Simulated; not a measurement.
# Nb4Te4I4, a composed functional: a self-consistent calculation at fixed positions

Program: an electronic-structure code (development build), plane waves with its own PAW datasets. The cell is a known structure type with other elements put in, then strained and with its atoms displaced. It was generated, and needn't be a real material.

## Input

Lengths are in Å, energies in eV and positions fractional. Keys for the starting density, mixing and convergence are left out.

```yaml
crystal:
  lattice:
    - [-0.110904, 5.410296, 5.720159]
    - [5.553639, -0.014208, 5.623463]
    - [5.634275, 5.394236, -0.094844]
  atoms:
    - { symbol: Nb, position: [0.413204, 0.406682, 0.404505] }
    - { symbol: Nb, position: [0.792251, 0.399244, 0.397721] }
    - { symbol: Nb, position: [0.397338, 0.403156, 0.793425] }
    - { symbol: Nb, position: [0.395876, 0.798842, 0.397696] }
    - { symbol: Te, position: [0.619591, 0.622267, 0.621387] }
    - { symbol: Te, position: [0.126488, 0.617512, 0.617246] }
    - { symbol: Te, position: [0.62108, 0.62666, 0.126748] }
    - { symbol: Te, position: [0.619386, 0.143347, 0.626818] }
    - { symbol: I, position: [0.119405, 0.118682, 0.13315] }
    - { symbol: I, position: [0.624013, 0.124279, 0.140028] }
    - { symbol: I, position: [0.138633, 0.124216, 0.616016] }
    - { symbol: I, position: [0.129477, 0.614754, 0.135707] }
kpoints:
  mp_grid: { grid: [3, 3, 3], shift: [0.5, 0.5, 0.5] }
magnetization:
  spin_polarized: false
scf:
  occupations: { method: fermi_dirac }
  lower_state_search: "off"
hamiltonian:
  pseudopotentials: { kind: paw }
  xc: { exchange: slater, correlation: lda }
basis:
  ecutwfc: 420
```

## Result

- Free energy: -74504.3194 eV per cell, -6208.6933 eV per atom (its zero depends on the PAW datasets)
- Energy extrapolated to zero smearing: -74504.2038 eV per cell
- Valence electrons: 184
- k-points at the start of the run: 14
- Spin: not polarised

Electrons near each atom are the smooth valence density's integral over a sphere (radii in Å: Nb 1.40, Te 1.40, I 1.40). The spheres may overlap, only waves up to 11 Å⁻¹ are summed, and the values aren't ionic charges.

| Atom | Electrons |
|---|---|
| Nb 1 | 11.86 |
| Nb 2 | 11.70 |
| Nb 3 | 11.70 |
| Nb 4 | 11.62 |
| Te 5 | 14.53 |
| Te 6 | 14.54 |
| Te 7 | 14.58 |
| Te 8 | 14.72 |
| I 9 | 15.09 |
| I 10 | 15.08 |
| I 11 | 15.08 |
| I 12 | 15.08 |

Long-wave Fourier components of the smooth valence density, as its integral over the cell times exp(-iG·r), in electrons:

| h k l | d, Å | Re | Im |
|---|---|---|---|
| 1 0 0 | 6.535 | -25.0 | -11.7 |
| 0 0 1 | 6.509 | -26.3 | -13.7 |
| 0 1 0 | 6.393 | -24.4 | -11.5 |
| 1 1 1 | 6.370 | -23.7 | 7.47 |
| 1 1 0 | 5.717 | 16.2 | -0.11 |
| 0 1 1 | 5.647 | 15.7 | 0.01 |
| 1 0 1 | 5.409 | 15.3 | 0.23 |
| 1 0 -1 | 4.087 | 4.03 | 2.57 |
| 1 2 1 | 3.951 | 5.13 | 2.08 |
| 2 1 1 | 3.929 | 5.54 | -2.43 |
| 0 1 -1 | 3.929 | 3.86 | 2.73 |
| 1 -1 0 | 3.917 | 3.76 | -1.02 |
| 1 1 2 | 3.896 | 4.54 | -2.17 |
| 2 1 0 | 3.459 | 1.62 | -9.21 |

This state isn't known to be the ground state.
